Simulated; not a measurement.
# Na2Ge2Al2, r2SCAN: a self-consistent calculation at fixed positions

Program: an electronic-structure code (development build), plane waves with its own PAW datasets. The cell is strained, with displaced atoms. It was generated, and needn't be a real material.

## Input

Lengths are in Å, energies in eV and positions fractional. Keys for the starting density, mixing and convergence are left out.

```yaml
crystal:
  lattice:
    - [4.192146, 0.001429, -0.029612]
    - [0.001429, 4.170622, 0.006147]
    - [-0.052817, 0.010963, 7.139648]
  atoms:
    - { symbol: Na, position: [0.239323, 0.253407, 0.633017] }
    - { symbol: Na, position: [0.701313, 0.749877, 0.395128] }
    - { symbol: Ge, position: [0.245966, 0.228287, 0.22131] }
    - { symbol: Ge, position: [0.760081, 0.726449, 0.775466] }
    - { symbol: Al, position: [0.746205, 0.283975, 0.990343] }
    - { symbol: Al, position: [0.249796, 0.778459, 0.987962] }
kpoints:
  mp_grid: { grid: [4, 4, 3], shift: [0.0, 0.0, 0.0] }
magnetization:
  spin_polarized: false
scf:
  occupations: { method: tetrahedron }
  lower_state_search: "off"
hamiltonian:
  pseudopotentials: { kind: paw }
  xc: r2scan
basis:
  ecutwfc: 500
```

## Result

- Free energy: -12664.8467 eV per cell, -2110.8078 eV per atom (its zero depends on the PAW datasets)
- Valence electrons: 52
- k-points at the start of the run: 26
- Spin: not polarised

Electrons near each atom are the smooth valence density's integral over a sphere (radii in Å: Na 1.40, Ge 1.40, Al 1.40). The spheres may overlap, only waves up to 11 Å⁻¹ are summed, and the values aren't ionic charges.

| Atom | Electrons |
|---|---|
| Na 1 | 8.30 |
| Na 2 | 8.32 |
| Ge 3 | 13.08 |
| Ge 4 | 13.22 |
| Al 5 | 2.10 |
| Al 6 | 2.10 |

Long-wave Fourier components of the smooth valence density, as the integral over the cell of the density times exp(-iG·r), in electrons:

| h k l | d, Å | Re | Im |
|---|---|---|---|
| 0 0 1 | 7.139 | -3.26 | 1.42 |
| 1 0 0 | 4.192 | -0.76 | -0.33 |
| 0 1 0 | 4.171 | -0.35 | 0.01 |
| 1 0 -1 | 3.638 | 13.4 | -2.93 |
| 0 1 1 | 3.606 | -11.3 | -4.20 |
| 0 1 -1 | 3.596 | 11.5 | 2.05 |
| 1 0 1 | 3.592 | -10.3 | 1.25 |
| 0 0 2 | 3.570 | -17.4 | -0.38 |
| 1 1 0 | 2.958 | -31.2 | -4.87 |
| 1 -1 0 | 2.955 | 31.0 | -0.74 |
| 1 -1 -1 | 2.743 | -8.33 | -3.38 |
| 1 1 -1 | 2.740 | 8.27 | 2.32 |
| 1 0 -2 | 2.737 | 17.1 | 4.22 |
| 1 1 1 | 2.725 | 4.93 | 0.11 |

This state isn't known to be the ground state.
